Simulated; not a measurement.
# SnSe4Cu2Hg, PBE +U: a self-consistent calculation at fixed positions

Program: an electronic-structure code (development build), plane waves with its own PAW datasets. The cell is strained, with displaced atoms. It was generated, and needn't be a real material.

## Input

Lengths are in Å, energies in eV and positions fractional. Keys for the starting density, mixing and convergence are left out.

```yaml
crystal:
  lattice:
    - [-0.009197, 5.635022, -0.007763]
    - [5.670559, -0.009197, -0.00693]
    - [2.837468, 2.820517, -5.533723]
  atoms:
    - { symbol: Sn, position: [0.465862, 0.518113, 0.962784] }
    - { symbol: Se, position: [0.371495, 0.442245, 0.723936] }
    - { symbol: Se, position: [0.638334, 0.100504, 0.278805] }
    - { symbol: Se, position: [0.879087, 0.870681, 0.71968] }
    - { symbol: Se, position: [0.171155, 0.667431, 0.236083] }
    - { symbol: Cu, position: [0.735986, 0.328863, 0.506228] }
    - { symbol: Cu, position: [0.238763, 0.782007, 0.482649] }
    - { symbol: Hg, position: [0.98236, 0.021746, 0.046111] }
kpoints:
  mp_grid: { grid: [4, 4, 3], shift: [0.5, 0.5, 0.0] }
magnetization:
  spin_polarized: true
scf:
  occupations: { method: fermi_dirac, width: 0.0215 }
hamiltonian:
  pseudopotentials: { kind: paw }
  xc: pbe
  hubbard:
    projectors: all-electron-ortho-atomic
    sites: [{ species: Cu, l: d, u_eff: 6.11 }]
    double_counting: amf
basis:
  ecutwfc: 420
```

## Result

- Free energy: -54961.3822 eV per cell, -6870.1728 eV per atom (its zero depends on the PAW datasets)
- Energy extrapolated to zero smearing: -54961.3822 eV per cell
- Valence electrons: 136
- k-points at the start of the run: 24
- Spin: collinear, with every site's spin moment under 0.01 μB

Electrons near each atom are the smooth valence density's integral over a sphere (radii in Å: Sn 1.40, Se 1.40, Cu 1.40, Hg 1.40). The spheres may overlap, only waves up to 11 Å⁻¹ are summed, and the values aren't ionic charges.

| Atom | Electrons |
|---|---|
| Sn 1 | 12.73 |
| Se 2 | 15.66 |
| Se 3 | 15.51 |
| Se 4 | 15.19 |
| Se 5 | 15.43 |
| Cu 6 | 18.50 |
| Cu 7 | 19.09 |
| Hg 8 | 19.03 |

Long-wave Fourier components of the smooth valence density, as its integral over the cell times exp(-iG·r), in electrons:

| h k l | d, Å | Re | Im |
|---|---|---|---|
| 0 0 1 | 5.526 | -13.3 | -3.58 |
| 0 1 1 | 5.050 | 7.84 | -16.6 |
| 0 1 0 | 5.040 | 1.64 | 9.65 |
| 1 0 1 | 5.026 | 4.71 | -8.44 |
| 1 0 0 | 5.015 | 3.50 | -2.46 |
| 1 -1 0 | 4.004 | -6.04 | 1.65 |
| 1 1 1 | 3.990 | -8.06 | -0.65 |
| 1 -1 1 | 3.243 | 43.2 | 60.0 |
| 1 -1 -1 | 3.242 | 45.6 | -26.0 |
| 1 1 2 | 3.241 | 42.3 | -52.2 |
| 1 1 0 | 3.230 | 60.1 | 35.6 |
| 0 1 2 | 3.093 | -0.85 | -11.4 |
| 1 0 2 | 3.087 | 5.95 | -12.1 |
| 0 1 -1 | 3.086 | 5.84 | 11.2 |

This state isn't known to be the ground state.
